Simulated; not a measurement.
# Ga4Ni2Y2, PBE: a self-consistent calculation at fixed positions

Program: an electronic-structure code (development build), plane waves with its own PAW datasets. The cell is a known structure type with other elements put in, at an estimated volume. It was generated, and needn't be a real material.

## Input

Lengths are in Å, energies in eV and positions fractional. Keys for the starting density, mixing and convergence are left out.

```yaml
crystal:
  lattice:
    - [4.206805, 0.0, 0.0]
    - [2.103402, -4.976889, 0.0]
    - [0.0, 0.0, -6.739016]
  atoms:
    - { symbol: Ga, position: [0.364, 0.272, 0.05] }
    - { symbol: Ga, position: [0.636, 0.728, 0.55] }
    - { symbol: Ga, position: [0.636, 0.728, 0.95] }
    - { symbol: Ga, position: [0.364, 0.272, 0.45] }
    - { symbol: Ni, position: [0.204, 0.592, 0.75] }
    - { symbol: Ni, position: [0.796, 0.408, 0.25] }
    - { symbol: "Y", position: [0.915, 0.17, 0.75] }
    - { symbol: "Y", position: [0.085, 0.83, 0.25] }
kpoints:
  mp_grid: { grid: [5, 4, 3], shift: [0.0, 0.5, 0.0] }
magnetization:
  spin_polarized: false
scf:
  occupations: { method: fermi_dirac }
  lower_state_search: "off"
hamiltonian:
  pseudopotentials: { kind: paw }
  xc: pbe
basis:
  ecutwfc: 420
```

## Result

- Free energy: -34514.0639 eV per cell, -4314.2580 eV per atom (its zero depends on the PAW datasets)
- Energy extrapolated to zero smearing: -34513.9997 eV per cell
- Valence electrons: 110
- k-points at the start of the run: 20
- Spin: not polarised

Electrons near each atom are the smooth valence density's integral over a sphere (radii in Å: Ga 1.40, Ni 1.38, Y 1.40). The spheres may overlap, only waves up to 11 Å⁻¹ are summed, and the values aren't ionic charges.

| Atom | Electrons |
|---|---|
| Ga 1 | 12.16 |
| Ga 2 | 12.16 |
| Ga 3 | 12.16 |
| Ga 4 | 12.16 |
| Ni 5 | 17.73 |
| Ni 6 | 17.73 |
| Y 7 | 8.90 |
| Y 8 | 8.90 |

Long-wave Fourier components of the smooth valence density, as its integral over the cell times exp(-iG·r), in electrons:

| h k l | d, Å | Re | Im |
|---|---|---|---|
| 0 1 0 | 4.977 | -25.5 | 0.00 |
| 0 1 1 | 4.003 | -17.3 | 0.00 |
| 0 1 -1 | 4.003 | 17.3 | 0.00 |
| 1 1 0 | 3.875 | -6.75 | 0.00 |
| 1 0 0 | 3.875 | -6.75 | 0.00 |
| 0 0 2 | 3.369 | -9.39 | 0.00 |
| 1 1 1 | 3.359 | -12.6 | 0.00 |
| 1 1 -1 | 3.359 | 12.6 | 0.00 |
| 1 0 1 | 3.359 | 12.6 | 0.00 |
| 1 0 -1 | 3.359 | -12.6 | 0.00 |
| 0 1 2 | 2.790 | 13.5 | 0.00 |
| 0 1 -2 | 2.790 | 13.5 | 0.00 |
| 1 2 0 | 2.605 | 8.51 | 0.00 |
| 1 -1 0 | 2.605 | 8.50 | 0.00 |

This state isn't known to be the ground state.
